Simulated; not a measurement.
# Al8Te4, a composed functional: a self-consistent calculation at fixed positions

Program: an electronic-structure code (development build), plane waves with its own PAW datasets. The cell is a known structure type with other elements put in, at an estimated volume. It was generated, and needn't be a real material.

## Input

Lengths are in Å, energies in eV and positions fractional. Keys for the starting density, mixing and convergence are left out.

```yaml
crystal:
  lattice:
    - [5.578903, 0.0, 0.0]
    - [-2.789452, 4.831473, 0.0]
    - [0.0, 0.0, 9.117212]
  atoms:
    - { symbol: Al, position: [0.0, 0.0, 0.0] }
    - { symbol: Al, position: [0.0, 0.0, 0.5] }
    - { symbol: Te, position: [0.3333, 0.6667, 0.063] }
    - { symbol: Te, position: [0.6666, 0.3333, 0.563] }
    - { symbol: Te, position: [0.3333, 0.6667, 0.437] }
    - { symbol: Te, position: [0.6667, 0.3334, 0.937] }
    - { symbol: Al, position: [0.833, 0.666, 0.25] }
    - { symbol: Al, position: [0.167, 0.833, 0.75] }
    - { symbol: Al, position: [0.334, 0.167, 0.25] }
    - { symbol: Al, position: [0.167, 0.334, 0.75] }
    - { symbol: Al, position: [0.833, 0.167, 0.25] }
    - { symbol: Al, position: [0.666, 0.833, 0.75] }
kpoints:
  mp_grid: { grid: [4, 4, 2], shift: [0.0, 0.0, 0.0] }
magnetization:
  spin_polarized: false
scf:
  occupations: { method: cold, width: 0.1588 }
  lower_state_search: "off"
hamiltonian:
  pseudopotentials: { kind: paw }
  xc:
    exchange: { pbe: { weight: 1.0, kappa: 1.089, mu: 0.153 } }
    correlation: lyp
basis:
  ecutwfc: 420
```

## Result

- Free energy: -31897.1315 eV per cell, -2658.0943 eV per atom (its zero depends on the PAW datasets)
- Energy extrapolated to zero smearing: -31897.1218 eV per cell
- Valence electrons: 88
- k-points at the start of the run: 14
- Spin: not polarised

Electrons near each atom are the smooth valence density's integral over a sphere (radii in Å: Al 1.40, Te 1.40). The spheres may overlap, only waves up to 11 Å⁻¹ are summed, and the values aren't ionic charges.

| Atom | Electrons |
|---|---|
| Al 1 | 2.02 |
| Al 2 | 2.02 |
| Te 3 | 14.08 |
| Te 4 | 14.08 |
| Te 5 | 14.08 |
| Te 6 | 14.08 |
| Al 7 | 2.00 |
| Al 8 | 2.00 |
| Al 9 | 2.00 |
| Al 10 | 2.00 |
| Al 11 | 2.00 |
| Al 12 | 2.00 |

Long-wave Fourier components of the smooth valence density, as its integral over the cell times exp(-iG·r), in electrons:

| h k l | d, Å | Re | Im |
|---|---|---|---|
| 0 1 0 | 4.832 | -20.6 | 0.00 |
| 1 0 0 | 4.832 | -20.6 | 0.00 |
| 1 -1 0 | 4.832 | -20.6 | -0.01 |
| 0 0 2 | 4.559 | 28.9 | 0.00 |
| 0 1 1 | 4.269 | 13.7 | 0.00 |
| 0 1 -1 | 4.269 | -13.7 | 0.01 |
| 1 0 1 | 4.269 | -13.7 | 0.00 |
| 1 0 -1 | 4.269 | 13.7 | 0.01 |
| 1 -1 1 | 4.269 | 13.7 | 0.01 |
| 1 -1 -1 | 4.269 | -13.7 | -0.01 |
| 1 0 2 | 3.316 | -13.7 | 0.00 |
| 1 0 -2 | 3.316 | -13.7 | -0.01 |
| 0 1 2 | 3.316 | -13.7 | 0.00 |
| 0 1 -2 | 3.316 | -13.7 | 0.01 |

This state isn't known to be the ground state.
